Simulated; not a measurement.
# Cd2Re4O8, a composed functional: a self-consistent calculation at fixed positions

Program: an electronic-structure code (development build), plane waves with its own PAW datasets. The cell is a known structure type with other elements put in, at an estimated volume. It was generated, and needn't be a real material.

## Input

Lengths are in Å, energies in eV and positions fractional. Keys for the starting density, mixing and convergence are left out.

```yaml
crystal:
  lattice:
    - [0.0, 4.51849, 4.51849]
    - [4.51849, 0.0, 4.51849]
    - [4.51849, 4.51849, 0.0]
  atoms:
    - { symbol: Cd, position: [0.0, 0.0, 0.0] }
    - { symbol: Cd, position: [0.25, 0.25, 0.25] }
    - { symbol: Re, position: [0.625, 0.625, 0.625] }
    - { symbol: Re, position: [0.125, 0.625, 0.625] }
    - { symbol: Re, position: [0.625, 0.625, 0.125] }
    - { symbol: Re, position: [0.625, 0.125, 0.625] }
    - { symbol: O, position: [0.389, 0.389, 0.389] }
    - { symbol: O, position: [0.417, 0.861, 0.861] }
    - { symbol: O, position: [0.389, 0.389, 0.833] }
    - { symbol: O, position: [0.861, 0.417, 0.861] }
    - { symbol: O, position: [0.833, 0.389, 0.389] }
    - { symbol: O, position: [0.861, 0.861, 0.861] }
    - { symbol: O, position: [0.389, 0.833, 0.389] }
    - { symbol: O, position: [0.861, 0.861, 0.417] }
kpoints:
  mp_grid: { grid: [4, 4, 4], shift: [0.0, 0.0, 0.0] }
magnetization:
  spin_polarized: false
scf:
  occupations: { method: fermi_dirac, width: 0.0146 }
  lower_state_search: "off"
hamiltonian:
  pseudopotentials: { kind: paw }
  xc: { exchange: rpbe, correlation: pbe }
basis:
  ecutwfc: 420
```

## Result

- Free energy: -64591.0781 eV per cell, -4613.6484 eV per atom (its zero depends on the PAW datasets)
- Energy extrapolated to zero smearing: -64591.0709 eV per cell
- Valence electrons: 148
- k-points at the start of the run: 8
- Spin: not polarised

Electrons near each atom are the smooth valence density's integral over a sphere (radii in Å: Cd 1.40, Re 1.40, O 0.95). The spheres may overlap, only waves up to 11 Å⁻¹ are summed, and the values aren't ionic charges.

| Atom | Electrons |
|---|---|
| Cd 1 | 18.81 |
| Cd 2 | 18.81 |
| Re 3 | 13.66 |
| Re 4 | 13.66 |
| Re 5 | 13.66 |
| Re 6 | 13.66 |
| O 7 | 5.70 |
| O 8 | 5.70 |
| O 9 | 5.70 |
| O 10 | 5.70 |
| O 11 | 5.70 |
| O 12 | 5.70 |
| O 13 | 5.70 |
| O 14 | 5.70 |

Long-wave Fourier components of the smooth valence density, as its integral over the cell times exp(-iG·r), in electrons:

| h k l | d, Å | Re | Im |
|---|---|---|---|
| 0 0 1 | 5.218 | -3.80 | 3.80 |
| 0 1 0 | 5.218 | -3.80 | 3.80 |
| 1 0 0 | 5.218 | -3.80 | 3.80 |
| 1 1 1 | 5.218 | -3.80 | -3.80 |
| 0 1 -1 | 3.195 | 29.1 | 0.00 |
| 1 0 -1 | 3.195 | 29.1 | 0.00 |
| 1 1 2 | 3.195 | 29.1 | 0.00 |
| 1 -1 0 | 3.195 | 29.1 | 0.00 |
| 1 2 1 | 3.195 | 29.1 | 0.00 |
| 2 1 1 | 3.195 | 29.1 | 0.00 |
| 0 1 2 | 2.725 | 22.0 | 22.0 |
| 0 2 1 | 2.725 | 22.0 | 22.0 |
| 1 0 2 | 2.725 | 22.0 | 22.0 |
| 1 1 -1 | 2.725 | 22.0 | -22.0 |

This state isn't known to be the ground state.
